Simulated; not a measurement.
# Zn2Fe2Sb2, r2SCAN: a self-consistent calculation at fixed positions

Program: an electronic-structure code (development build), plane waves with its own PAW datasets. The cell is strained, with displaced atoms. It was generated, and needn't be a real material.

## Input

Lengths are in Å, energies in eV and positions fractional. Keys for the starting density, mixing and convergence are left out.

```yaml
crystal:
  lattice:
    - [-2.794649, -0.097358, 2.802594]
    - [2.721161, 0.071608, 2.729106]
    - [0.168966, 5.669404, -0.02575]
  atoms:
    - { symbol: Zn, position: [0.99798, 0.487162, 0.759397] }
    - { symbol: Zn, position: [0.514347, 0.024439, 0.269505] }
    - { symbol: Fe, position: [0.005965, 0.559101, 0.248189] }
    - { symbol: Fe, position: [0.403156, 0.918736, 0.747715] }
    - { symbol: Sb, position: [0.033992, 0.038663, 0.981005] }
    - { symbol: Sb, position: [0.461098, 0.458399, 0.466782] }
kpoints:
  mp_grid: { grid: [5, 5, 3], shift: [0.0, 0.5, 0.5] }
magnetization:
  spin_polarized: false
scf:
  occupations: { method: fermi_dirac }
  lower_state_search: "off"
hamiltonian:
  pseudopotentials: { kind: paw }
  xc: r2scan
basis:
  ecutwfc: 500
```

## Result

- Free energy: -28610.9431 eV per cell, -4768.4905 eV per atom (its zero depends on the PAW datasets)
- Energy extrapolated to zero smearing: -28610.8639 eV per cell
- Valence electrons: 86
- k-points at the start of the run: 38
- Spin: not polarised

Electrons near each atom are the smooth valence density's integral over a sphere (radii in Å: Zn 1.40, Fe 1.40, Sb 1.40). The spheres may overlap, only waves up to 11 Å⁻¹ are summed, and the values aren't ionic charges.

| Atom | Electrons |
|---|---|
| Zn 1 | 12.20 |
| Zn 2 | 12.23 |
| Fe 3 | 16.41 |
| Fe 4 | 16.45 |
| Sb 5 | 14.18 |
| Sb 6 | 14.17 |

Long-wave Fourier components of the smooth valence density, as its integral over the cell times exp(-iG·r), in electrons:

| h k l | d, Å | Re | Im |
|---|---|---|---|
| 0 0 1 | 5.661 | -0.53 | -1.04 |
| 1 0 0 | 3.954 | 2.49 | -12.0 |
| 0 1 0 | 3.852 | -0.81 | 3.55 |
| 1 0 -1 | 3.319 | 13.4 | 1.70 |
| 0 1 1 | 3.240 | 13.8 | 7.62 |
| 1 0 1 | 3.170 | 26.5 | -1.20 |
| 0 1 -1 | 3.132 | 18.0 | -7.02 |
| 0 0 2 | 2.831 | -22.4 | 7.88 |
| 1 1 0 | 2.765 | -15.9 | -3.96 |
| 1 -1 0 | 2.753 | -20.7 | -4.57 |
| 1 -1 -1 | 2.537 | 3.99 | 1.62 |
| 1 1 -1 | 2.492 | -16.3 | -11.1 |
| 1 1 1 | 2.477 | 17.6 | -2.79 |
| 1 -1 1 | 2.420 | -2.66 | -0.83 |

This state isn't known to be the ground state.
